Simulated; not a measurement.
# Cr2O2Br2, a composed functional: a self-consistent calculation at fixed positions

Program: an electronic-structure code (development build), plane waves with its own PAW datasets. The cell is a known structure type with other elements put in, at an estimated volume. It was generated, and needn't be a real material.

## Input

Lengths are in Å, energies in eV and positions fractional. Keys for the starting density, mixing and convergence are left out.

```yaml
crystal:
  lattice:
    - [3.697787, 0.0, 0.0]
    - [0.0, 3.404854, 0.0]
    - [0.0, 0.0, 8.328077]
  atoms:
    - { symbol: Cr, position: [0.25, 0.75, 0.1108], spin: 3.0 }
    - { symbol: Cr, position: [0.75, 0.25, 0.8892], spin: 3.0 }
    - { symbol: O, position: [0.25, 0.25, 0.945] }
    - { symbol: O, position: [0.75, 0.75, 0.055] }
    - { symbol: Br, position: [0.25, 0.25, 0.328] }
    - { symbol: Br, position: [0.75, 0.75, 0.672] }
kpoints:
  mp_grid: { grid: [3, 3, 1], shift: [0, 0, 0] }
magnetization:
  spin_polarized: true
scf:
  occupations: { method: gaussian, width: 0.0214 }
hamiltonian:
  pseudopotentials: { kind: paw }
  xc:
    exchange: pbe
    correlation: pbe
    exx: { coeff: 0.11, omega: 0.326 }
basis:
  ecutwfc: 420
```

## Result

The hybrid ran on the mesh above. Its free energy and density were then corrected to a 5×5×2 mesh, by adding the change that a PBE run showed between the two meshes.

- Free energy: -13460.9065 eV per cell, -2243.4844 eV per atom (its zero depends on the PAW datasets)
- Valence electrons: 54
- k-points at the start of the run: 4
- Spin: collinear
- Total spin moment of the cell: about 6.0 μB

Electrons near each atom are the smooth valence density's integral over a sphere (radii in Å: Cr 1.40, O 0.95, Br 1.40). The spheres may overlap, only waves up to 11 Å⁻¹ are summed, and the values aren't ionic charges. The spin moments are the program's own, from other spheres that don't overlap.

| Atom | Electrons | Spin moment, μB |
|---|---|---|
| Cr 1 | 13.69 | 2.39 |
| Cr 2 | 13.69 | 2.39 |
| O 3 | 5.75 | 0.01 |
| O 4 | 5.75 | 0.01 |
| Br 5 | 6.14 | -0.03 |
| Br 6 | 6.14 | -0.03 |

Long-wave Fourier components of the smooth valence density, as its integral over the cell times exp(-iG·r), in electrons:

| h k l | d, Å | Re | Im |
|---|---|---|---|
| 0 0 1 | 8.328 | 25.0 | 0.00 |
| 0 0 2 | 4.164 | 6.84 | 0.00 |
| 1 0 1 | 3.380 | -15.6 | 0.00 |
| 1 0 -1 | 3.380 | 15.6 | 0.00 |
| 0 1 1 | 3.152 | 9.83 | 0.00 |
| 0 1 -1 | 3.152 | -9.83 | 0.00 |
| 0 0 3 | 2.776 | 0.45 | 0.00 |
| 1 0 2 | 2.765 | -7.99 | 0.00 |
| 1 0 -2 | 2.765 | 7.99 | 0.00 |
| 0 1 2 | 2.636 | 25.5 | 0.00 |
| 0 1 -2 | 2.636 | -25.5 | 0.00 |
| 1 1 0 | 2.505 | 4.74 | 0.00 |
| 1 -1 0 | 2.505 | -4.74 | 0.00 |
| 1 1 1 | 2.399 | 6.53 | 0.00 |

This state isn't known to be the ground state.
